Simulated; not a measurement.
# As2Li2Ru2, HSE06: a self-consistent calculation at fixed positions

Program: an electronic-structure code (development build), plane waves with its own PAW datasets. The cell is a known structure type with other elements put in, then strained and with its atoms displaced. It was generated, and needn't be a real material.

## Input

Lengths are in Å, energies in eV and positions fractional. Keys for the starting density, mixing and convergence are left out.

```yaml
crystal:
  lattice:
    - [3.833963, -0.033375, 0.075033]
    - [-0.033375, 3.884655, 0.0979]
    - [0.124468, 0.1624, 6.639638]
  atoms:
    - { symbol: As, position: [0.001228, 0.383409, 0.793083] }
    - { symbol: As, position: [0.540112, 0.004876, 0.255802] }
    - { symbol: Li, position: [0.03257, 0.564647, 0.384045] }
    - { symbol: Li, position: [0.441578, 0.00283, 0.630036] }
    - { symbol: Ru, position: [0.036324, 0.993721, 0.030183] }
    - { symbol: Ru, position: [0.51538, 0.480683, 0.005236] }
kpoints:
  mp_grid: { grid: [3, 3, 2], shift: [0, 0, 0] }
magnetization:
  spin_polarized: false
scf:
  occupations: { method: fermi_dirac, width: 0.0158 }
hamiltonian:
  pseudopotentials: { kind: paw }
  xc: hse06
basis:
  ecutwfc: 420
```

## Result

The hybrid ran on the mesh above. Its free energy and density were then corrected to a 5×5×3 mesh, by adding the change that a PBE run showed between the two meshes.

- Free energy: -21886.3953 eV per cell, -3647.7325 eV per atom (its zero depends on the PAW datasets)
- Valence electrons: 68
- k-points at the start of the run: 10
- Spin: not polarised

Electrons near each atom are the smooth valence density's integral over a sphere (radii in Å: As 1.40, Li 1.40, Ru 1.40). The spheres may overlap, only waves up to 11 Å⁻¹ are summed, and the values aren't ionic charges.

| Atom | Electrons |
|---|---|
| As 1 | 14.70 |
| As 2 | 14.42 |
| Li 3 | 2.66 |
| Li 4 | 2.73 |
| Ru 5 | 15.63 |
| Ru 6 | 15.42 |

Long-wave Fourier components of the smooth valence density, as its integral over the cell times exp(-iG·r), in electrons:

| h k l | d, Å | Re | Im |
|---|---|---|---|
| 0 0 1 | 6.630 | 27.9 | -3.50 |
| 0 1 0 | 3.881 | 3.24 | -8.31 |
| 1 0 0 | 3.831 | 0.21 | 0.08 |
| 0 1 1 | 3.425 | 4.58 | -21.1 |
| 1 0 1 | 3.375 | 5.33 | 15.9 |
| 0 0 2 | 3.315 | 0.45 | 1.74 |
| 0 1 -1 | 3.278 | -9.72 | 13.9 |
| 1 0 -1 | 3.263 | 0.11 | -16.9 |
| 1 -1 0 | 2.752 | -2.33 | 3.20 |
| 1 1 0 | 2.701 | -1.78 | -4.65 |
| 0 1 2 | 2.585 | -1.56 | -3.73 |
| 1 1 1 | 2.558 | 25.8 | -3.20 |
| 1 0 2 | 2.557 | -0.51 | 1.62 |
| 1 -1 -1 | 2.549 | 20.7 | -2.28 |

This state isn't known to be the ground state.
